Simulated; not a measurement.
# Pt3S4Cs2, a composed functional: a self-consistent calculation at fixed positions

Program: an electronic-structure code (development build), plane waves with its own PAW datasets. The cell is strained, with displaced atoms. It was generated, and needn't be a real material.

## Input

Lengths are in Å, energies in eV and positions fractional. Keys for the starting density, mixing and convergence are left out.

```yaml
crystal:
  lattice:
    - [-5.46305, 0.153002, 3.421435]
    - [5.324766, -0.171212, 3.186418]
    - [-0.272149, 6.773704, 3.284549]
  atoms:
    - { symbol: Pt, position: [0.962159, 0.963889, 0.013149] }
    - { symbol: S, position: [0.706954, 0.052452, 0.225751] }
    - { symbol: S, position: [0.332079, 0.967731, 0.765339] }
    - { symbol: S, position: [0.952698, 0.286038, 0.76716] }
    - { symbol: S, position: [0.055176, 0.726441, 0.224308] }
    - { symbol: Pt, position: [0.963607, 0.464318, 0.032434] }
    - { symbol: Pt, position: [0.473245, 0.975007, 0.008235] }
    - { symbol: Cs, position: [0.660357, 0.699456, 0.66389] }
    - { symbol: Cs, position: [0.315766, 0.373694, 0.318484] }
kpoints:
  mp_grid: { grid: [4, 4, 3], shift: [0.0, 0.5, 0.5] }
magnetization:
  spin_polarized: false
scf:
  occupations: { method: fermi_dirac }
  lower_state_search: "off"
hamiltonian:
  pseudopotentials: { kind: paw }
  xc: { exchange: r2scan, correlation: pbe }
basis:
  ecutwfc: 500
```

## Result

- Free energy: -52605.8034 eV per cell, -5845.0893 eV per atom (its zero depends on the PAW datasets)
- Energy extrapolated to zero smearing: -52605.8031 eV per cell
- Valence electrons: 96
- k-points at the start of the run: 24
- Spin: not polarised

Electrons near each atom are the smooth valence density's integral over a sphere (radii in Å: Pt 1.40, S 1.32, Cs 1.40). The spheres may overlap, only waves up to 11 Å⁻¹ are summed, and the values aren't ionic charges.

| Atom | Electrons |
|---|---|
| Pt 1 | 17.05 |
| S 2 | 5.64 |
| S 3 | 5.41 |
| S 4 | 5.35 |
| S 5 | 5.60 |
| Pt 6 | 17.10 |
| Pt 7 | 17.14 |
| Cs 8 | 6.70 |
| Cs 9 | 6.70 |

Long-wave Fourier components of the smooth valence density, as the integral over the cell of the density times exp(-iG·r), in electrons:

| h k l | d, Å | Re | Im |
|---|---|---|---|
| 0 0 1 | 6.774 | 44.2 | -5.63 |
| 1 -1 0 | 5.383 | -13.9 | 3.87 |
| 1 0 1 | 5.334 | 14.6 | -0.69 |
| 1 0 0 | 5.237 | 14.0 | 4.24 |
| 0 1 0 | 5.183 | 15.9 | 3.30 |
| 0 1 1 | 5.050 | 16.0 | 4.42 |
| 1 -1 1 | 4.343 | -19.3 | 0.33 |
| 1 -1 -1 | 4.096 | -18.4 | -3.06 |
| 1 0 2 | 3.594 | 17.4 | -1.05 |
| 0 1 -1 | 3.562 | 16.1 | -0.84 |
| 1 0 -1 | 3.506 | 15.1 | 7.31 |
| 0 1 2 | 3.434 | 16.1 | 2.89 |
| 0 0 2 | 3.387 | 18.5 | -9.26 |
| 1 1 1 | 3.302 | 6.96 | -3.66 |

This state isn't known to be the ground state.
